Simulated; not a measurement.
# Br6Ir2, r2SCAN: a self-consistent calculation at fixed positions

Program: an electronic-structure code (development build), plane waves with its own PAW datasets. The cell is a slab in vacuum. It was generated, and needn't be a real material.

## Input

Lengths are in Å, energies in eV and positions fractional. Keys for the starting density, mixing and convergence are left out.

```yaml
crystal:
  lattice:
    - [6.257302, 0.0, 0.0]
    - [1.924133, 5.949235, 0.0]
    - [0.0, 0.0, 20.83635295]
  atoms:
    - { symbol: Br, position: [0.27588, 0.491305, 0.40794087] }
    - { symbol: Br, position: [0.801637, 0.015059, 0.4151751] }
    - { symbol: Br, position: [0.782821, 0.003382, 0.5865136] }
    - { symbol: Br, position: [0.209578, 0.481853, 0.59205913] }
    - { symbol: Ir, position: [0.01713, 0.26494, 0.40908308] }
    - { symbol: Ir, position: [0.047643, 0.222941, 0.58774499] }
    - { symbol: Br, position: [0.768456, 0.503306, 0.50281343] }
    - { symbol: Br, position: [0.236223, 0.067775, 0.51324527] }
kpoints:
  mp_grid: { grid: [3, 3, 1], shift: [0.0, 0.5, 0.0] }
magnetization:
  spin_polarized: false
scf:
  occupations: { method: fermi_dirac }
  lower_state_search: "off"
hamiltonian:
  pseudopotentials: { kind: paw }
  xc: r2scan
efield:
  axis: 3
  dipole_correction: true
  amplitude: -0.297
basis:
  ecutwfc: 500
```

## Result

- Free energy: -40649.3555 eV per cell, -5081.1694 eV per atom (its zero depends on the PAW datasets)
- Energy extrapolated to zero smearing: -40649.1491 eV per cell
- Valence electrons: 76
- k-points at the start of the run: 5
- Spin: not polarised

Electrons near each atom are the smooth valence density's integral over a sphere (radii in Å: Br 1.40, Ir 1.40). The spheres may overlap, only waves up to 11 Å⁻¹ are summed, and the values aren't ionic charges.

| Atom | Electrons |
|---|---|
| Br 1 | 6.04 |
| Br 2 | 6.10 |
| Br 3 | 6.08 |
| Br 4 | 6.38 |
| Ir 5 | 15.69 |
| Ir 6 | 16.52 |
| Br 7 | 5.97 |
| Br 8 | 6.74 |

Long-wave Fourier components of the smooth valence density, as the integral over the cell of the density times exp(-iG·r), in electrons:

| h k l | d, Å | Re | Im |
|---|---|---|---|
| 0 0 1 | 20.836 | -65.4 | 0.55 |
| 0 0 2 | 10.418 | 38.3 | -1.16 |
| 0 0 3 | 6.946 | -5.76 | 1.85 |
| 1 0 0 | 5.954 | 32.8 | -5.95 |
| 0 1 0 | 5.949 | 0.63 | -32.5 |
| 1 0 1 | 5.725 | -26.1 | 5.20 |
| 1 0 -1 | 5.725 | -29.3 | 4.26 |
| 0 1 1 | 5.721 | -0.79 | 30.0 |
| 0 1 -1 | 5.721 | -0.53 | 25.0 |
| 0 0 4 | 5.209 | -20.1 | -2.52 |
| 1 0 2 | 5.169 | 11.7 | -2.51 |
| 1 0 -2 | 5.169 | 17.1 | -0.82 |
| 0 1 2 | 5.166 | 0.69 | -18.8 |
| 0 1 -2 | 5.166 | 0.62 | -10.5 |

This state isn't known to be the ground state.
